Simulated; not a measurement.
# BaMnO3, a composed functional: a self-consistent calculation at fixed positions

Program: an electronic-structure code (development build), plane waves with its own PAW datasets. The cell is a known structure type with other elements put in, at an estimated volume. It was generated, and needn't be a real material.

## Input

Lengths are in Å, energies in eV and positions fractional. Keys for the starting density, mixing and convergence are left out.

```yaml
crystal:
  lattice:
    - [3.97560867, 0.0, 0.0]
    - [0.01137861, 3.97558871, 0.0]
    - [0.01137861, 0.01134866, 3.97557872]
  atoms:
    - { symbol: Ba, position: [0.0, 0.0, 0.0] }
    - { symbol: Mn, position: [0.4893, 0.4893, 0.4893] }
    - { symbol: O, position: [0.5113, 0.5113, 0.02] }
    - { symbol: O, position: [0.02, 0.5113, 0.5113] }
    - { symbol: O, position: [0.5113, 0.02, 0.5113] }
kpoints:
  mp_grid: { grid: [5, 5, 5], shift: [0.5, 0.5, 0.5] }
magnetization:
  spin_polarized: false
scf:
  occupations: { method: methfessel_paxton, width: 0.1879 }
  lower_state_search: "off"
hamiltonian:
  pseudopotentials: { kind: paw }
  xc: { exchange: r2scan, correlation: pbe }
basis:
  ecutwfc: 500
```

## Result

- Free energy: -11575.8954 eV per cell, -2315.1791 eV per atom (its zero depends on the PAW datasets)
- Energy extrapolated to zero smearing: -11575.8969 eV per cell
- Valence electrons: 43
- k-points at the start of the run: 19
- Spin: not polarised

Electrons near each atom are the smooth valence density's integral over a sphere (radii in Å: Ba 1.40, Mn 1.40, O 0.95). The spheres may overlap, only waves up to 11 Å⁻¹ are summed, and the values aren't ionic charges.

| Atom | Electrons |
|---|---|
| Ba 1 | 7.42 |
| Mn 2 | 15.29 |
| O 3 | 5.69 |
| O 4 | 5.69 |
| O 5 | 5.69 |

Long-wave Fourier components of the smooth valence density, as the integral over the cell of the density times exp(-iG·r), in electrons:

| h k l | d, Å | Re | Im |
|---|---|---|---|
| 0 0 1 | 3.976 | -11.6 | -0.72 |
| 1 0 0 | 3.976 | -11.6 | -0.72 |
| 0 1 0 | 3.976 | -11.6 | -0.72 |
| 1 0 1 | 2.815 | 8.52 | 2.44 |
| 0 1 1 | 2.815 | 8.52 | 2.44 |
| 1 1 0 | 2.815 | 8.52 | 2.44 |
| 0 1 -1 | 2.807 | 8.48 | 0.00 |
| 1 0 -1 | 2.807 | 8.48 | 0.00 |
| 1 -1 0 | 2.807 | 8.48 | 0.00 |
| 1 1 1 | 2.302 | 3.88 | -4.64 |
| 1 1 -1 | 2.293 | 4.01 | -1.55 |
| 1 -1 1 | 2.293 | 4.01 | -1.55 |
| 1 -1 -1 | 2.293 | 4.01 | 1.55 |
| 0 0 2 | 1.988 | 17.0 | -0.60 |

This state isn't known to be the ground state. Spin polarisation was switched off, and a magnetic state may lie much lower.
